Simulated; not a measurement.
# C4NSiH9, PBE: a self-consistent calculation at fixed positions

Program: an electronic-structure code (development build), plane waves with its own PAW datasets. The system is an isolated atom, molecule or cluster in a periodic box.

## Input

Lengths are in Å, energies in eV and positions fractional. Keys for the starting density, mixing and convergence are left out.

```yaml
crystal:
  lattice:
    - [14.691153, 0.0, 0.0]
    - [0.0, 14.925932, 0.0]
    - [0.0, 0.0, 16.704258]
  atoms:
    - { symbol: C, position: [0.460367025, 0.593993089, 0.536837373] }
    - { symbol: "N", position: [0.417369623, 0.513382307, 0.564014486] }
    - { symbol: C, position: [0.477724303, 0.437977168, 0.542079313] }
    - { symbol: C, position: [0.499181755, 0.440596094, 0.453914642] }
    - { symbol: C, position: [0.51675319, 0.432638752, 0.382819779] }
    - { symbol: Si, position: [0.584653906, 0.437657769, 0.598901085] }
    - { symbol: H, position: [0.409824808, 0.645539018, 0.552246464] }
    - { symbol: H, position: [0.464246524, 0.599317125, 0.471435558] }
    - { symbol: H, position: [0.520172972, 0.607284451, 0.565795391] }
    - { symbol: H, position: [0.36012562, 0.505383557, 0.534442588] }
    - { symbol: H, position: [0.440101137, 0.374732581, 0.554077619] }
    - { symbol: H, position: [0.523533406, 0.430074595, 0.316725262] }
    - { symbol: H, position: [0.560164136, 0.4482508, 0.683274738] }
    - { symbol: H, position: [0.635105743, 0.354460982, 0.590264246] }
    - { symbol: H, position: [0.63987438, 0.508900564, 0.577576206] }
kpoints:
  mp_grid: { grid: [1, 1, 1], shift: [0.0, 0.0, 0.0] }
magnetization:
  spin_polarized: false
scf:
  occupations: { method: gaussian, width: 0.0225 }
  lower_state_search: "off"
hamiltonian:
  pseudopotentials: { kind: paw }
  xc: pbe
basis:
  ecutwfc: 420
```

## Result

- Free energy: -2164.0846 eV per cell, -144.2723 eV per atom (its zero depends on the PAW datasets)
- Energy extrapolated to zero smearing: -2164.0846 eV per cell
- Valence electrons: 34
- k-points at the start of the run: 1
- Spin: not polarised

Electrons near each atom are the smooth valence density's integral over a sphere (radii in Å: C 1.06, N 1.02, Si 1.40, H 0.66). The spheres may overlap, only waves up to 11 Å⁻¹ are summed, and the values aren't ionic charges.

| Atom | Electrons |
|---|---|
| C 1 | 4.85 |
| N 2 | 5.54 |
| C 3 | 4.63 |
| C 4 | 4.52 |
| C 5 | 4.43 |
| Si 6 | 4.39 |
| H 7 | 0.87 |
| H 8 | 0.88 |
| H 9 | 0.97 |
| H 10 | 1.04 |
| H 11 | 0.85 |
| H 12 | 0.80 |
| H 13 | 0.74 |
| H 14 | 0.74 |
| H 15 | 0.79 |

Long-wave Fourier components of the smooth valence density, as its integral over the cell times exp(-iG·r), in electrons:

| h k l | d, Å | Re | Im |
|---|---|---|---|
| 0 0 1 | 16.704 | -29.1 | 4.44 |
| 0 1 0 | 14.926 | -29.7 | -3.53 |
| 1 0 0 | 14.691 | -30.4 | -1.33 |
| 0 1 1 | 11.130 | 24.6 | -1.52 |
| 0 1 -1 | 11.130 | 26.2 | 6.09 |
| 1 0 1 | 11.032 | 26.0 | -1.22 |
| 1 0 -1 | 11.032 | 26.2 | 5.16 |
| 1 1 0 | 10.470 | 29.0 | 4.48 |
| 1 -1 0 | 10.470 | 24.3 | -1.79 |
| 1 1 1 | 8.872 | -23.8 | -0.39 |
| 1 1 -1 | 8.872 | -25.6 | -7.41 |
| 1 -1 1 | 8.872 | -21.9 | 2.07 |
| 1 -1 -1 | 8.872 | -19.8 | -1.80 |
| 0 0 2 | 8.352 | 17.8 | -7.87 |

This state isn't known to be the ground state.
